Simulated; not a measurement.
# Cr2O8V2, a composed functional +U: a self-consistent calculation at fixed positions

Program: an electronic-structure code (development build), plane waves with its own PAW datasets. The cell is strained, with displaced atoms. It was generated, and needn't be a real material.

## Input

Lengths are in Å, energies in eV and positions fractional. Keys for the starting density, mixing and convergence are left out.

```yaml
crystal:
  lattice:
    - [2.86666228, 4.13555749, -0.01664101]
    - [2.76639682, -4.06754116, 0.02712245]
    - [-0.01125136, 0.0318682, -6.0142704]
  atoms:
    - { symbol: Cr, position: [0.99653661, 0.99097612, 0.00046925] }
    - { symbol: Cr, position: [0.9910391, 0.98221999, 0.5028154] }
    - { symbol: O, position: [0.23942262, 0.77097722, 0.97367701] }
    - { symbol: O, position: [0.74168171, 0.22758333, 0.48231722] }
    - { symbol: O, position: [0.74950548, 0.24362776, 0.02791606] }
    - { symbol: O, position: [0.25883109, 0.73937506, 0.52670944] }
    - { symbol: O, position: [0.70343091, 0.77153929, 0.75466034] }
    - { symbol: O, position: [0.25711847, 0.22314144, 0.26123205] }
    - { symbol: O, position: [0.7781478, 0.73154434, 0.24759534] }
    - { symbol: O, position: [0.23292336, 0.27587585, 0.76374971] }
    - { symbol: V, position: [0.36454309, 0.64180462, 0.75013722] }
    - { symbol: V, position: [0.63654273, 0.34402137, 0.23298117] }
kpoints:
  mp_grid: { grid: [4, 4, 3], shift: [0.0, 0.0, 0.0] }
magnetization:
  spin_polarized: false
scf:
  occupations: { method: fermi_dirac }
  lower_state_search: "off"
hamiltonian:
  pseudopotentials: { kind: paw }
  xc:
    exchange: { pbe: { weight: 1.0, kappa: 0.882, mu: 0.27 } }
    correlation: pbesol
  hubbard:
    projectors: all-electron-ortho-atomic
    sites: [{ species: Cr, l: d, u_eff: 4.81 }]
basis:
  ecutwfc: 420
```

## Result

- Free energy: -17239.8864 eV per cell, -1436.6572 eV per atom (its zero depends on the PAW datasets)
- Energy extrapolated to zero smearing: -17239.7891 eV per cell
- Valence electrons: 102
- k-points at the start of the run: 26
- Spin: not polarised

Electrons near each atom are the smooth valence density's integral over a sphere (radii in Å: Cr 1.40, O 0.95, V 1.40). The spheres may overlap, only waves up to 11 Å⁻¹ are summed, and the values aren't ionic charges.

| Atom | Electrons |
|---|---|
| Cr 1 | 13.67 |
| Cr 2 | 13.41 |
| O 3 | 5.77 |
| O 4 | 5.65 |
| O 5 | 5.96 |
| O 6 | 5.81 |
| O 7 | 5.91 |
| O 8 | 5.73 |
| O 9 | 5.76 |
| O 10 | 5.80 |
| V 11 | 15.98 |
| V 12 | 15.10 |

Eigenvalues of the Hubbard occupation matrices (for one spin):

- Cr 1 3d: 0.11 0.20 0.27 0.61 0.98
- Cr 2 3d: 0.09 0.19 0.23 0.69 0.98

Long-wave Fourier components of the smooth valence density, as its integral over the cell times exp(-iG·r), in electrons:

| h k l | d, Å | Re | Im |
|---|---|---|---|
| 0 0 1 | 6.014 | 1.42 | 0.49 |
| 1 0 0 | 4.696 | 8.67 | 0.57 |
| 0 1 0 | 4.591 | 11.8 | 1.44 |
| 1 -1 0 | 4.101 | 16.5 | 0.43 |
| 1 0 1 | 3.707 | 17.4 | -1.06 |
| 1 0 -1 | 3.696 | -16.9 | 1.89 |
| 0 1 -1 | 3.665 | 17.7 | -0.18 |
| 0 1 1 | 3.633 | -17.9 | -2.19 |
| 1 -1 1 | 3.405 | -22.5 | -1.85 |
| 1 -1 -1 | 3.371 | 22.6 | -2.71 |
| 0 0 2 | 3.007 | 1.32 | -1.12 |
| 1 1 0 | 2.816 | 33.0 | 2.88 |
| 1 1 -1 | 2.554 | -0.84 | -1.89 |
| 1 1 1 | 2.546 | 2.11 | -1.09 |

This state isn't known to be the ground state.
